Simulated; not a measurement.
# DyO6C3H3, PBE: a self-consistent calculation at fixed positions

Program: an electronic-structure code (development build), plane waves with its own PAW datasets. The cell is a slab in vacuum. It was generated, and needn't be a real material.

## Input

Lengths are in Å, energies in eV and positions fractional. Keys for the starting density, mixing and convergence are left out.

```yaml
crystal:
  lattice:
    - [6.220331, 0.0, 0.0]
    - [0.034436, 10.241044, 0.0]
    - [0.0, 0.0, 14.102118]
  atoms:
    - { symbol: Dy, position: [0.856852, 0.176304, 0.067147] }
    - { symbol: O, position: [0.490007, 0.172598, 0.097782] }
    - { symbol: O, position: [0.04755, 0.983278, 0.043117] }
    - { symbol: O, position: [0.05167, 0.37616, 0.044218] }
    - { symbol: O, position: [0.603412, 0.673989, 0.044388] }
    - { symbol: O, position: [0.239695, 0.799929, 0.075616] }
    - { symbol: O, position: [0.245447, 0.549275, 0.079956] }
    - { symbol: C, position: [0.801472, 0.675028, 0.034972] }
    - { symbol: C, position: [0.154418, 0.908155, 0.097627] }
    - { symbol: C, position: [0.1497, 0.444595, 0.099252] }
    - { symbol: H, position: [0.891193, 0.672761, 0.104794] }
    - { symbol: H, position: [0.56921, 0.436124, 0.037665] }
    - { symbol: H, position: [0.585573, 0.913372, 0.0355] }
kpoints:
  mp_grid: { grid: [3, 2, 1], shift: [0.5, 0.0, 0.0] }
magnetization:
  spin_polarized: false
scf:
  occupations: { method: fermi_dirac }
  lower_state_search: "off"
hamiltonian:
  pseudopotentials: { kind: paw }
  xc: pbe
basis:
  ecutwfc: 420
```

## Result

- Free energy: -14791.7634 eV per cell, -1137.8280 eV per atom (its zero depends on the PAW datasets)
- Energy extrapolated to zero smearing: -14791.2339 eV per cell
- Valence electrons: 71
- k-points at the start of the run: 4
- Spin: not polarised

Electrons near each atom are the smooth valence density's integral over a sphere (radii in Å: Dy 1.40, O 0.95, C 1.06, H 0.66). The spheres may overlap, only waves up to 11 Å⁻¹ are summed, and the values aren't ionic charges.

| Atom | Electrons |
|---|---|
| Dy 1 | 17.76 |
| O 2 | 5.32 |
| O 3 | 5.87 |
| O 4 | 5.97 |
| O 5 | 5.77 |
| O 6 | 5.78 |
| O 7 | 5.79 |
| C 8 | 4.49 |
| C 9 | 5.07 |
| C 10 | 5.37 |
| H 11 | 0.78 |
| H 12 | 0.45 |
| H 13 | 0.44 |

Long-wave Fourier components of the smooth valence density, as its integral over the cell times exp(-iG·r), in electrons:

| h k l | d, Å | Re | Im |
|---|---|---|---|
| 0 0 1 | 14.102 | 62.9 | -28.1 |
| 0 1 0 | 10.241 | 3.75 | -7.83 |
| 0 1 1 | 8.287 | -1.08 | -8.47 |
| 0 1 -1 | 8.287 | 7.49 | -4.63 |
| 0 0 2 | 7.051 | 42.2 | -46.9 |
| 1 0 0 | 6.220 | 15.3 | 0.75 |
| 0 1 2 | 5.808 | -5.25 | -6.52 |
| 0 1 -2 | 5.808 | 8.83 | -0.11 |
| 1 0 1 | 5.691 | 12.2 | -3.33 |
| 1 0 -1 | 5.691 | 16.1 | 6.82 |
| 1 1 0 | 5.324 | 15.8 | -2.92 |
| 1 -1 0 | 5.309 | -7.01 | 14.7 |
| 0 2 0 | 5.120 | -8.29 | -12.5 |
| 1 1 1 | 4.981 | 15.6 | -10.7 |

This state isn't known to be the ground state.
